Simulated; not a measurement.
# Al2Ta4S8, r2SCAN: a self-consistent calculation at fixed positions

Program: an electronic-structure code (development build), plane waves with its own PAW datasets. The cell is a known structure type with other elements put in, at an estimated volume. It was generated, and needn't be a real material.

## Input

Lengths are in Å, energies in eV and positions fractional. Keys for the starting density, mixing and convergence are left out.

```yaml
crystal:
  lattice:
    - [0.0, 5.058867, 5.058867]
    - [5.058867, 0.0, 5.058867]
    - [5.058867, 5.058867, 0.0]
  atoms:
    - { symbol: Al, position: [0.0, 0.0, 0.0] }
    - { symbol: Al, position: [0.25, 0.25, 0.25] }
    - { symbol: Ta, position: [0.625, 0.625, 0.625] }
    - { symbol: Ta, position: [0.125, 0.625, 0.625] }
    - { symbol: Ta, position: [0.625, 0.625, 0.125] }
    - { symbol: Ta, position: [0.625, 0.125, 0.625] }
    - { symbol: S, position: [0.376, 0.376, 0.376] }
    - { symbol: S, position: [0.378, 0.874, 0.874] }
    - { symbol: S, position: [0.376, 0.376, 0.872] }
    - { symbol: S, position: [0.874, 0.378, 0.874] }
    - { symbol: S, position: [0.872, 0.376, 0.376] }
    - { symbol: S, position: [0.874, 0.874, 0.874] }
    - { symbol: S, position: [0.376, 0.872, 0.376] }
    - { symbol: S, position: [0.874, 0.874, 0.378] }
kpoints:
  mp_grid: { grid: [3, 3, 3], shift: [0.0, 0.0, 0.0] }
magnetization:
  spin_polarized: false
scf:
  occupations: { method: methfessel_paxton, width: 0.0731 }
  lower_state_search: "off"
hamiltonian:
  pseudopotentials: { kind: paw }
  xc: r2scan
basis:
  ecutwfc: 500
```

## Result

- Free energy: -48117.4029 eV per cell, -3436.9573 eV per atom (its zero depends on the PAW datasets)
- Energy extrapolated to zero smearing: -48117.4021 eV per cell
- Valence electrons: 106
- k-points at the start of the run: 4
- Spin: not polarised

Electrons near each atom are the smooth valence density's integral over a sphere (radii in Å: Al 1.40, Ta 1.40, S 1.32). The spheres may overlap, only waves up to 11 Å⁻¹ are summed, and the values aren't ionic charges.

| Atom | Electrons |
|---|---|
| Al 1 | 2.70 |
| Al 2 | 2.70 |
| Ta 3 | 11.21 |
| Ta 4 | 11.21 |
| Ta 5 | 11.21 |
| Ta 6 | 11.21 |
| S 7 | 5.66 |
| S 8 | 5.66 |
| S 9 | 5.66 |
| S 10 | 5.66 |
| S 11 | 5.66 |
| S 12 | 5.66 |
| S 13 | 5.66 |
| S 14 | 5.66 |

Long-wave Fourier components of the smooth valence density, as its integral over the cell times exp(-iG·r), in electrons:

| h k l | d, Å | Re | Im |
|---|---|---|---|
| 0 0 1 | 5.841 | -13.3 | 13.3 |
| 0 1 0 | 5.841 | -13.3 | 13.3 |
| 1 0 0 | 5.841 | -13.3 | 13.3 |
| 1 1 1 | 5.841 | -13.3 | -13.3 |
| 0 1 -1 | 3.577 | 1.49 | 0.00 |
| 1 0 -1 | 3.577 | 1.49 | 0.00 |
| 1 1 2 | 3.577 | 1.49 | 0.00 |
| 1 2 1 | 3.577 | 1.49 | 0.00 |
| 1 -1 0 | 3.577 | 1.49 | 0.00 |
| 2 1 1 | 3.577 | 1.49 | 0.00 |
| 0 1 2 | 3.051 | 9.94 | 9.94 |
| 0 2 1 | 3.051 | 9.94 | 9.94 |
| 1 0 2 | 3.051 | 9.94 | 9.94 |
| 1 1 -1 | 3.051 | 9.94 | -9.94 |

This state isn't known to be the ground state.
